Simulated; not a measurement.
# Dy2Sb4Ag2, a composed functional: a self-consistent calculation at fixed positions

Program: an electronic-structure code (development build), plane waves with its own PAW datasets. The cell is strained, with displaced atoms. It was generated, and needn't be a real material.

## Input

Lengths are in Å, energies in eV and positions fractional. Keys for the starting density, mixing and convergence are left out.

```yaml
crystal:
  lattice:
    - [4.198443, -0.036449, -0.092681]
    - [-0.036449, 4.01019, 0.082339]
    - [-0.227151, 0.201804, 10.769405]
  atoms:
    - { symbol: Dy, position: [0.278476, 0.265929, 0.26649] }
    - { symbol: Dy, position: [0.742444, 0.768333, 0.731098] }
    - { symbol: Sb, position: [0.211112, 0.269288, 0.810564] }
    - { symbol: Sb, position: [0.766574, 0.74067, 0.192634] }
    - { symbol: Ag, position: [0.758488, 0.254339, 0.005293] }
    - { symbol: Ag, position: [0.255663, 0.753495, 0.997186] }
    - { symbol: Sb, position: [0.764864, 0.229489, 0.500111] }
    - { symbol: Sb, position: [0.259467, 0.761136, 0.504277] }
kpoints:
  mp_grid: { grid: [4, 5, 2], shift: [0.5, 0.5, 0.5] }
magnetization:
  spin_polarized: false
scf:
  occupations: { method: fermi_dirac, width: 0.14 }
  lower_state_search: standard
hamiltonian:
  pseudopotentials: { kind: paw }
  xc: { exchange: r2scan, correlation: pbe }
basis:
  ecutwfc: 500
```

## Result

- Free energy: -62430.8757 eV per cell, -7803.8595 eV per atom (its zero depends on the PAW datasets)
- Energy extrapolated to zero smearing: -62430.4513 eV per cell
- Valence electrons: 138
- k-points at the start of the run: 20
- Spin: not polarised

Electrons near each atom are the smooth valence density's integral over a sphere (radii in Å: Dy 1.40, Sb 1.40, Ag 1.40). The spheres may overlap, only waves up to 11 Å⁻¹ are summed, and the values aren't ionic charges.

| Atom | Electrons |
|---|---|
| Dy 1 | 17.89 |
| Dy 2 | 17.90 |
| Sb 3 | 13.34 |
| Sb 4 | 13.34 |
| Ag 5 | 18.13 |
| Ag 6 | 18.13 |
| Sb 7 | 13.26 |
| Sb 8 | 13.27 |

Long-wave Fourier components of the smooth valence density, as its integral over the cell times exp(-iG·r), in electrons:

| h k l | d, Å | Re | Im |
|---|---|---|---|
| 0 0 1 | 10.755 | 14.2 | -0.03 |
| 0 0 2 | 5.378 | 6.52 | -1.33 |
| 1 0 0 | 4.195 | 1.06 | 0.46 |
| 0 1 0 | 4.008 | 0.33 | 0.11 |
| 1 0 -1 | 3.966 | 10.0 | -3.63 |
| 1 0 1 | 3.853 | -6.67 | 2.90 |
| 0 1 1 | 3.804 | -13.0 | 2.11 |
| 0 1 -1 | 3.709 | 7.14 | -2.97 |
| 0 0 3 | 3.585 | -0.92 | 0.94 |
| 1 0 -2 | 3.378 | -18.8 | -1.18 |
| 0 1 2 | 3.275 | 20.8 | -1.21 |
| 1 0 2 | 3.241 | 20.4 | -0.01 |
| 0 1 -2 | 3.155 | -14.6 | 0.93 |
| 1 -1 0 | 2.922 | -0.96 | 5.06 |

This state isn't known to be the ground state.
